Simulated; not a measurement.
# Si4Mn4Nd2, PBE +U: a self-consistent calculation at fixed positions

Program: an electronic-structure code (development build), plane waves with its own PAW datasets. The cell matches entry 1541143 of the Crystallography Open Database, at 0.982 times its volume per atom.

## Input

Lengths are in Å, energies in eV and positions fractional. Keys for the starting density, mixing and convergence are left out.

```yaml
crystal:
  lattice:
    - [0.0, 3.97826826, 0.0]
    - [1.98913413, -1.98913413, 5.32489667]
    - [-3.97826826, 0.0, 10.64979334]
  atoms:
    - { symbol: Si, position: [0.189, 0.378, 0.189], spin: 0.0 }
    - { symbol: Si, position: [0.689, 0.378, 0.689], spin: 0.0 }
    - { symbol: Si, position: [0.311, 0.622, 0.311], spin: 0.0 }
    - { symbol: Si, position: [0.811, 0.622, 0.811], spin: 0.0 }
    - { symbol: Mn, position: [0.125, 0.25, 0.625], spin: 4.5 }
    - { symbol: Mn, position: [0.625, 0.25, 0.125], spin: -4.5 }
    - { symbol: Mn, position: [0.375, 0.75, 0.875], spin: 4.5 }
    - { symbol: Mn, position: [0.875, 0.75, 0.375], spin: -4.5 }
    - { symbol: Nd, position: [0.0, 0.0, 0.0], spin: 3.0 }
    - { symbol: Nd, position: [0.5, 0.0, 0.5], spin: -3.0 }
kpoints:
  mp_grid: { grid: [5, 5, 3], shift: [0.0, 0.5, 0.0] }
magnetization:
  spin_polarized: true
scf:
  occupations: { method: fermi_dirac, width: 0.0605 }
hamiltonian:
  pseudopotentials: { kind: paw }
  xc: pbe
  hubbard:
    projectors: atomic
    sites:
      - { species: Mn, l: d, u_eff: 6.14 }
      - { species: Nd, l: f, u_eff: 4.74 }
basis:
  ecutwfc: 420
```

## Result

- Free energy: -32790.6752 eV per cell, -3279.0675 eV per atom (its zero depends on the PAW datasets)
- Energy extrapolated to zero smearing: -32790.6594 eV per cell
- Valence electrons: 104
- k-points at the start of the run: 38 (the crystal's symmetry wasn't imposed)
- Spin: collinear
- Total spin moment of the cell: about -6.1 μB

Electrons near each atom are the smooth valence density's integral over a sphere (radii in Å: Si 1.40, Mn 1.40, Nd 1.40). The spheres may overlap, only waves up to 11 Å⁻¹ are summed, and the values aren't ionic charges. The spin moments are the program's own, from other spheres that don't overlap.

| Atom | Electrons | Spin moment, μB |
|---|---|---|
| Si 1 | 3.68 | 0.01 |
| Si 2 | 3.68 | 0.01 |
| Si 3 | 3.68 | 0.01 |
| Si 4 | 3.68 | 0.01 |
| Mn 5 | 14.66 | -3.34 |
| Mn 6 | 14.66 | -3.34 |
| Mn 7 | 14.66 | 3.35 |
| Mn 8 | 14.66 | 3.35 |
| Nd 9 | 11.53 | -3.02 |
| Nd 10 | 11.53 | -3.02 |

Long-wave Fourier components of the smooth valence density, as its integral over the cell times exp(-iG·r), in electrons:

| h k l | d, Å | Re | Im |
|---|---|---|---|
| 0 1 2 | 5.325 | -30.9 | 0.00 |
| 0 0 2 | 3.727 | 11.3 | 0.00 |
| 0 1 0 | 3.727 | 11.3 | 0.00 |
| 1 0 1 | 3.727 | 11.3 | -0.01 |
| 1 -1 -1 | 3.727 | 11.3 | 0.00 |
| 1 0 -1 | 2.813 | -24.7 | 0.00 |
| 1 -1 1 | 2.813 | -24.7 | 0.00 |
| 0 2 4 | 2.662 | 46.1 | 0.00 |
| 0 1 4 | 2.649 | 12.8 | 0.00 |
| 0 2 2 | 2.649 | 12.8 | 0.00 |
| 1 1 3 | 2.649 | 12.8 | 0.01 |
| 1 -2 -3 | 2.649 | 12.8 | 0.02 |
| 1 0 3 | 2.487 | 46.4 | 0.00 |
| 1 1 1 | 2.487 | 46.4 | 0.00 |

This state isn't known to be the ground state. An open f shell has many self-consistent states, and a run often ends in a higher one.
